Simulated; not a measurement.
# SbBa2O6Nd, a composed functional: a self-consistent calculation at fixed positions

Program: an electronic-structure code (development build), plane waves with its own PAW datasets. The cell is a slab in vacuum. It was generated, and needn't be a real material.

## Input

Lengths are in Å, energies in eV and positions fractional. Keys for the starting density, mixing and convergence are left out.

```yaml
crystal:
  lattice:
    - [5.920019, 0.0, 0.0]
    - [3.104747, 5.222566, 0.0]
    - [0.0, 0.0, 20.82094989]
  atoms:
    - { symbol: Sb, position: [0.24397, 0.209169, 0.52950416], spin: 0.0 }
    - { symbol: Ba, position: [0.581538, 0.524486, 0.59175734], spin: 0.0 }
    - { symbol: Ba, position: [0.823101, 0.890763, 0.46923881], spin: 0.0 }
    - { symbol: O, position: [0.351616, 0.400952, 0.4777106], spin: 0.0 }
    - { symbol: O, position: [0.015428, 0.574494, 0.58229236], spin: 0.0 }
    - { symbol: O, position: [0.094244, 0.069157, 0.58865415], spin: 0.0 }
    - { symbol: O, position: [0.330603, 0.909375, 0.47949387], spin: 0.0 }
    - { symbol: O, position: [0.510498, 0.070019, 0.5748687], spin: 0.0 }
    - { symbol: O, position: [0.881737, 0.385154, 0.48114196], spin: 0.0 }
    - { symbol: Nd, position: [0.491982, 0.57784, 0.40824266], spin: 3.0 }
kpoints:
  mp_grid: { grid: [4, 4, 1], shift: [0.5, 0.5, 0.0] }
magnetization:
  spin_polarized: true
scf:
  occupations: { method: cold, width: 0.054 }
hamiltonian:
  pseudopotentials: { kind: paw }
  xc: { exchange: { pbe: 0.18, b88: 0.82 }, correlation: lyp }
efield:
  axis: 3
  dipole_correction: true
basis:
  ecutwfc: 420
```

## Result

- Free energy: -29188.1020 eV per cell, -2918.8102 eV per atom (its zero depends on the PAW datasets)
- Energy extrapolated to zero smearing: -29188.1020 eV per cell
- Valence electrons: 85
- k-points at the start of the run: 8
- Spin: collinear
- Total spin moment of the cell: about 2.8 μB

Electrons near each atom are the smooth valence density's integral over a sphere (radii in Å: Sb 1.40, Ba 1.40, O 0.95, Nd 1.40). The spheres may overlap, only waves up to 11 Å⁻¹ are summed, and the values aren't ionic charges. The spin moments are the program's own, from other spheres that don't overlap.

| Atom | Electrons | Spin moment, μB |
|---|---|---|
| Sb 1 | 14.78 | 0.00 |
| Ba 2 | 7.31 | 0.00 |
| Ba 3 | 7.36 | 0.01 |
| O 4 | 5.76 | -0.03 |
| O 5 | 5.48 | -0.36 |
| O 6 | 5.57 | -0.40 |
| O 7 | 5.74 | -0.03 |
| O 8 | 5.92 | -0.03 |
| O 9 | 5.62 | -0.03 |
| Nd 10 | 11.66 | 3.14 |

Long-wave Fourier components of the smooth valence density, as its integral over the cell times exp(-iG·r), in electrons:

| h k l | d, Å | Re | Im |
|---|---|---|---|
| 0 0 1 | 20.821 | -77.1 | 5.34 |
| 0 0 2 | 10.411 | 56.7 | -9.01 |
| 0 0 3 | 6.940 | -31.3 | 9.66 |
| 0 1 0 | 5.223 | -6.32 | -7.68 |
| 1 1 0 | 5.211 | -5.37 | -10.1 |
| 0 0 4 | 5.205 | 8.86 | -6.90 |
| 1 0 0 | 5.089 | -9.66 | -12.2 |
| 0 1 1 | 5.066 | 10.1 | 12.3 |
| 0 1 -1 | 5.066 | -0.91 | 4.00 |
| 1 1 1 | 5.055 | 7.46 | 1.61 |
| 1 1 -1 | 5.055 | 5.97 | 15.9 |
| 1 0 1 | 4.943 | 10.1 | 17.0 |
| 1 0 -1 | 4.943 | 5.69 | 6.84 |
| 0 1 2 | 4.668 | -9.79 | -16.4 |

This state isn't known to be the ground state. An open f shell has many self-consistent states, and a run often ends in a higher one.
